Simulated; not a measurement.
# La6Ge10, PBE: a self-consistent calculation at fixed positions

Program: an electronic-structure code (development build), plane waves with its own PAW datasets. The cell is a known structure type with other elements put in, then strained and with its atoms displaced. It was generated, and needn't be a real material.

## Input

Lengths are in Å, energies in eV and positions fractional. Keys for the starting density, mixing and convergence are left out.

```yaml
crystal:
  lattice:
    - [7.202867, -0.134741, -0.262808]
    - [-3.718122, 6.162864, 0.164526]
    - [-0.322295, 0.046903, 8.786451]
  atoms:
    - { symbol: La, position: [0.333175, 0.003645, 0.999843] }
    - { symbol: La, position: [0.670272, 0.672185, 0.497467] }
    - { symbol: La, position: [0.998054, 0.329792, 0.002416] }
    - { symbol: La, position: [0.329542, 0.998244, 0.499167] }
    - { symbol: La, position: [0.669751, 0.670186, 0.00496] }
    - { symbol: La, position: [0.999671, 0.330824, 0.492769] }
    - { symbol: Ge, position: [0.398153, 0.334578, 0.257422] }
    - { symbol: Ge, position: [0.93311, 0.61064, 0.248405] }
    - { symbol: Ge, position: [0.675673, 0.062465, 0.249943] }
    - { symbol: Ge, position: [0.326534, 0.38607, 0.751839] }
    - { symbol: Ge, position: [0.609946, 0.945097, 0.746086] }
    - { symbol: Ge, position: [0.06742, 0.671428, 0.750502] }
    - { symbol: Ge, position: [0.33097, 0.662519, 0.246629] }
    - { symbol: Ge, position: [0.673358, 0.342316, 0.745325] }
    - { symbol: Ge, position: [0.997323, 0.995818, 0.251632] }
    - { symbol: Ge, position: [0.00183, 0.000733, 0.749951] }
kpoints:
  mp_grid: { grid: [3, 3, 2], shift: [0.0, 0.0, 0.0] }
magnetization:
  spin_polarized: false
scf:
  occupations: { method: fermi_dirac }
  lower_state_search: "off"
hamiltonian:
  pseudopotentials: { kind: paw }
  xc: pbe
basis:
  ecutwfc: 420
```

## Result

- Free energy: -80461.9941 eV per cell, -5028.8746 eV per atom (its zero depends on the PAW datasets)
- Energy extrapolated to zero smearing: -80461.8988 eV per cell
- Valence electrons: 206
- k-points at the start of the run: 10
- Spin: not polarised

Electrons near each atom are the smooth valence density's integral over a sphere (radii in Å: La 1.40, Ge 1.40). The spheres may overlap, only waves up to 11 Å⁻¹ are summed, and the values aren't ionic charges.

| Atom | Electrons |
|---|---|
| La 1 | 8.26 |
| La 2 | 8.29 |
| La 3 | 8.28 |
| La 4 | 8.28 |
| La 5 | 8.29 |
| La 6 | 8.27 |
| Ge 7 | 12.98 |
| Ge 8 | 13.00 |
| Ge 9 | 13.00 |
| Ge 10 | 12.97 |
| Ge 11 | 12.95 |
| Ge 12 | 12.96 |
| Ge 13 | 13.05 |
| Ge 14 | 13.05 |
| Ge 15 | 13.11 |
| Ge 16 | 13.07 |

Long-wave Fourier components of the smooth valence density, as its integral over the cell times exp(-iG·r), in electrons:

| h k l | d, Å | Re | Im |
|---|---|---|---|
| 0 0 1 | 8.769 | -0.86 | -1.08 |
| 1 -1 0 | 6.292 | 5.15 | -0.36 |
| 0 1 0 | 6.092 | 4.31 | -0.06 |
| 1 0 0 | 6.090 | 5.34 | 0.97 |
| 1 -1 -1 | 5.286 | -6.72 | 1.57 |
| 1 0 -1 | 5.142 | 4.62 | -0.56 |
| 0 1 1 | 5.024 | 6.22 | 1.41 |
| 0 1 -1 | 4.983 | -6.84 | -0.20 |
| 1 -1 1 | 4.955 | 5.83 | -0.93 |
| 1 0 1 | 4.873 | -3.50 | -0.10 |
| 0 0 2 | 4.384 | -75.6 | -0.05 |
| 1 -1 -2 | 3.718 | -3.91 | -1.49 |
| 1 0 -2 | 3.659 | -5.55 | -1.03 |
| 1 -2 0 | 3.593 | -0.56 | 21.6 |

This state isn't known to be the ground state.
